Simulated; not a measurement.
# Pt4Ge2Se8, PBEsol: a self-consistent calculation at fixed positions

Program: an electronic-structure code (development build), plane waves with its own PAW datasets. The cell is a known structure type with other elements put in, at an estimated volume. It was generated, and needn't be a real material.

## Input

Lengths are in Å, energies in eV and positions fractional. Keys for the starting density, mixing and convergence are left out.

```yaml
crystal:
  lattice:
    - [6.467544, 0.0, 0.0]
    - [0.0, 6.558144, 0.0]
    - [-2.78006, 0.0, 8.012496]
  atoms:
    - { symbol: Pt, position: [0.2854, 0.25, 0.07688] }
    - { symbol: Pt, position: [0.7146, 0.75, 0.92312] }
    - { symbol: Pt, position: [0.21266, 0.25, 0.5458] }
    - { symbol: Pt, position: [0.78734, 0.75, 0.4542] }
    - { symbol: Ge, position: [0.79291, 0.25, 0.71097] }
    - { symbol: Ge, position: [0.20709, 0.75, 0.28903] }
    - { symbol: Se, position: [0.63161, 0.25, 0.44204] }
    - { symbol: Se, position: [0.36839, 0.75, 0.55796] }
    - { symbol: Se, position: [0.98951, 0.49117, 0.22706] }
    - { symbol: Se, position: [0.01049, 0.99117, 0.77294] }
    - { symbol: Se, position: [0.01049, 0.50883, 0.77294] }
    - { symbol: Se, position: [0.98951, 0.00883, 0.22706] }
    - { symbol: Se, position: [0.5857, 0.25, 0.86643] }
    - { symbol: Se, position: [0.4143, 0.75, 0.13357] }
kpoints:
  mp_grid: { grid: [3, 3, 3], shift: [0.0, 0.5, 0.5] }
magnetization:
  spin_polarized: false
scf:
  occupations: { method: fermi_dirac, width: 0.0462 }
  lower_state_search: "off"
hamiltonian:
  pseudopotentials: { kind: paw }
  xc: pbesol
total_charge: -1
basis:
  ecutwfc: 420
```

## Result

- Free energy: -101414.5978 eV per cell, -7243.8998 eV per atom (its zero depends on the PAW datasets)
- Energy extrapolated to zero smearing: -101414.5452 eV per cell
- Valence electrons: 229
- k-points at the start of the run: 10
- Spin: not polarised

Electrons near each atom are the smooth valence density's integral over a sphere (radii in Å: Pt 1.40, Ge 1.40, Se 1.40). The spheres may overlap, only waves up to 11 Å⁻¹ are summed, and the values aren't ionic charges.

| Atom | Electrons |
|---|---|
| Pt 1 | 16.56 |
| Pt 2 | 16.56 |
| Pt 3 | 16.52 |
| Pt 4 | 16.52 |
| Ge 5 | 14.05 |
| Ge 6 | 14.05 |
| Se 7 | 15.00 |
| Se 8 | 15.00 |
| Se 9 | 15.00 |
| Se 10 | 15.00 |
| Se 11 | 15.00 |
| Se 12 | 15.00 |
| Se 13 | 15.05 |
| Se 14 | 15.05 |

Long-wave Fourier components of the smooth valence density, as its integral over the cell times exp(-iG·r), in electrons:

| h k l | d, Å | Re | Im |
|---|---|---|---|
| 0 0 1 | 8.012 | -8.20 | 0.00 |
| 1 0 0 | 6.110 | 20.1 | 0.00 |
| 1 0 -1 | 5.875 | 23.6 | 0.00 |
| 0 1 1 | 5.075 | 25.4 | 0.00 |
| 0 1 -1 | 5.075 | -25.4 | 0.00 |
| 1 1 0 | 4.471 | 0.08 | 0.00 |
| 1 -1 0 | 4.471 | -0.08 | 0.00 |
| 1 1 -1 | 4.376 | -9.77 | 0.00 |
| 1 -1 -1 | 4.376 | 9.77 | 0.00 |
| 1 0 1 | 4.235 | -29.7 | 0.00 |
| 0 0 2 | 4.006 | -13.8 | 0.00 |
| 1 0 -2 | 4.006 | -11.9 | 0.00 |
| 1 1 1 | 3.558 | -14.0 | 0.00 |
| 1 -1 1 | 3.558 | 14.0 | 0.00 |

This state isn't known to be the ground state.
